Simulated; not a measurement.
# Cr2O6Bi2, PBEsol +U: a self-consistent calculation at fixed positions

Program: an electronic-structure code (development build), plane waves with its own PAW datasets. The cell is a known structure type with other elements put in, at an estimated volume. It was generated, and needn't be a real material.

## Input

Lengths are in Å, energies in eV and positions fractional. Keys for the starting density, mixing and convergence are left out.

```yaml
crystal:
  lattice:
    - [0.0, 3.8941419, 3.8941419]
    - [3.8941419, 0.0, 3.8941419]
    - [3.8941419, 3.8941419, 0.0]
  atoms:
    - { symbol: Cr, position: [0.0, 0.0, 0.0], spin: 3.0 }
    - { symbol: Cr, position: [0.5, 0.5, 0.5], spin: -3.0 }
    - { symbol: O, position: [0.75, 0.25, 0.25] }
    - { symbol: O, position: [0.25, 0.75, 0.75] }
    - { symbol: O, position: [0.25, 0.75, 0.25] }
    - { symbol: O, position: [0.75, 0.25, 0.75] }
    - { symbol: O, position: [0.25, 0.25, 0.75] }
    - { symbol: O, position: [0.75, 0.75, 0.25] }
    - { symbol: Bi, position: [0.25, 0.25, 0.25] }
    - { symbol: Bi, position: [0.75, 0.75, 0.75] }
kpoints:
  mp_grid: { grid: [4, 4, 4], shift: [0.0, 0.0, 0.0] }
magnetization:
  spin_polarized: true
scf:
  occupations: { method: fermi_dirac, width: 0.082 }
hamiltonian:
  pseudopotentials: { kind: paw }
  xc: pbesol
  hubbard:
    projectors: all-electron-ortho-atomic
    sites: [{ species: Cr, l: d, u_eff: 4.14 }]
basis:
  ecutwfc: 420
```

## Result

- Free energy: -34541.9575 eV per cell, -3454.1957 eV per atom (its zero depends on the PAW datasets)
- Energy extrapolated to zero smearing: -34541.9561 eV per cell
- Valence electrons: 94
- k-points at the start of the run: 8
- Spin: collinear
- Total spin moment of the cell: about 0.0 μB

Electrons near each atom are the smooth valence density's integral over a sphere (radii in Å: Cr 1.40, O 0.95, Bi 1.40). The spheres may overlap, only waves up to 11 Å⁻¹ are summed, and the values aren't ionic charges. The spin moments are the program's own, from other spheres that don't overlap.

| Atom | Electrons | Spin moment, μB |
|---|---|---|
| Cr 1 | 14.41 | 2.38 |
| Cr 2 | 14.41 | -2.38 |
| O 3 | 5.67 | 0.00 |
| O 4 | 5.67 | 0.00 |
| O 5 | 5.67 | 0.00 |
| O 6 | 5.67 | 0.00 |
| O 7 | 5.67 | 0.00 |
| O 8 | 5.67 | 0.00 |
| Bi 9 | 12.38 | 0.00 |
| Bi 10 | 12.38 | 0.00 |

Long-wave Fourier components of the smooth valence density, as the integral over the cell of the density times exp(-iG·r), in electrons:

| h k l | d, Å | Re | Im |
|---|---|---|---|
| 1 1 0 | 3.894 | 12.0 | 0.00 |
| 0 1 1 | 3.894 | 12.0 | 0.00 |
| 1 0 1 | 3.894 | 12.0 | 0.00 |
| 1 -1 0 | 2.754 | 23.2 | 0.00 |
| 0 1 -1 | 2.754 | 23.2 | 0.00 |
| 1 0 -1 | 2.754 | 23.2 | 0.00 |
| 1 2 1 | 2.754 | 23.2 | 0.00 |
| 2 1 1 | 2.754 | 23.2 | 0.00 |
| 1 1 2 | 2.754 | 23.2 | 0.00 |
| 0 2 0 | 2.248 | -16.9 | 0.00 |
| 2 0 0 | 2.248 | -16.9 | 0.00 |
| 0 0 2 | 2.248 | -16.9 | 0.00 |
| 2 2 2 | 2.248 | -16.9 | 0.00 |
| 2 2 0 | 1.947 | 38.5 | 0.00 |

This state isn't known to be the ground state.
